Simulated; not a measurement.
# BTmRh3, PBE: a self-consistent calculation at fixed positions

Program: an electronic-structure code (development build), plane waves with its own PAW datasets. The cell is strained, with displaced atoms. It was generated, and needn't be a real material.

## Input

Lengths are in Å, energies in eV and positions fractional. Keys for the starting density, mixing and convergence are left out.

```yaml
crystal:
  lattice:
    - [4.189462, 0.010357, 0.002842]
    - [0.010357, 4.227552, -0.016605]
    - [0.002842, -0.016605, 4.202526]
  atoms:
    - { symbol: B, position: [0.506567, 0.494298, 0.491065] }
    - { symbol: Tm, position: [0.010015, 0.000179, 0.013583], spin: 2.0 }
    - { symbol: Rh, position: [0.986005, 0.49695, 0.492792], spin: 1.0 }
    - { symbol: Rh, position: [0.482152, 0.001312, 0.499669], spin: 1.0 }
    - { symbol: Rh, position: [0.507136, 0.50773, 0.003211], spin: 1.0 }
kpoints:
  mp_grid: { grid: [4, 4, 4], shift: [0.5, 0.5, 0.5] }
magnetization:
  spin_polarized: true
scf:
  occupations: { method: gaussian, width: 0.0383 }
hamiltonian:
  pseudopotentials: { kind: paw }
  xc: pbe
basis:
  ecutwfc: 420
```

## Result

- Free energy: -32279.1858 eV per cell, -6455.8372 eV per atom (its zero depends on the PAW datasets)
- Energy extrapolated to zero smearing: -32279.1766 eV per cell
- Valence electrons: 77
- k-points at the start of the run: 32
- Spin: collinear
- Total spin moment of the cell: about 1.6 μB

Electrons near each atom are the smooth valence density's integral over a sphere (radii in Å: B 1.15, Tm 1.40, Rh 1.40). The spheres may overlap, only waves up to 11 Å⁻¹ are summed, and the values aren't ionic charges. The spin moments are the program's own, from other spheres that don't overlap.

| Atom | Electrons | Spin moment, μB |
|---|---|---|
| B 1 | 3.42 | 0.00 |
| Tm 2 | 20.95 | 1.65 |
| Rh 3 | 16.42 | -0.02 |
| Rh 4 | 16.38 | -0.02 |
| Rh 5 | 16.39 | -0.02 |

Long-wave Fourier components of the smooth valence density, as its integral over the cell times exp(-iG·r), in electrons:

| h k l | d, Å | Re | Im |
|---|---|---|---|
| 0 1 0 | 4.227 | 3.18 | 0.19 |
| 0 0 1 | 4.202 | 3.11 | -2.60 |
| 1 0 0 | 4.189 | 3.18 | -0.79 |
| 0 1 -1 | 2.992 | 6.25 | 1.43 |
| 1 1 0 | 2.983 | 6.34 | -4.27 |
| 1 0 1 | 2.969 | 6.16 | -1.81 |
| 0 1 1 | 2.969 | 6.22 | 0.27 |
| 1 -1 0 | 2.968 | 6.35 | -3.06 |
| 1 0 -1 | 2.965 | 6.22 | 1.17 |
| 1 1 -1 | 2.438 | 38.7 | 1.16 |
| 1 -1 1 | 2.432 | 38.4 | -0.06 |
| 1 1 1 | 2.427 | 38.3 | -0.81 |
| 1 -1 -1 | 2.417 | 38.4 | 1.90 |
| 0 2 0 | 2.114 | 34.4 | -0.52 |

A later search on this cell and these settings reached a state 2.4 meV per atom lower, so the state above isn't the ground state. An open f shell has many self-consistent states, and a run often ends in a higher one.
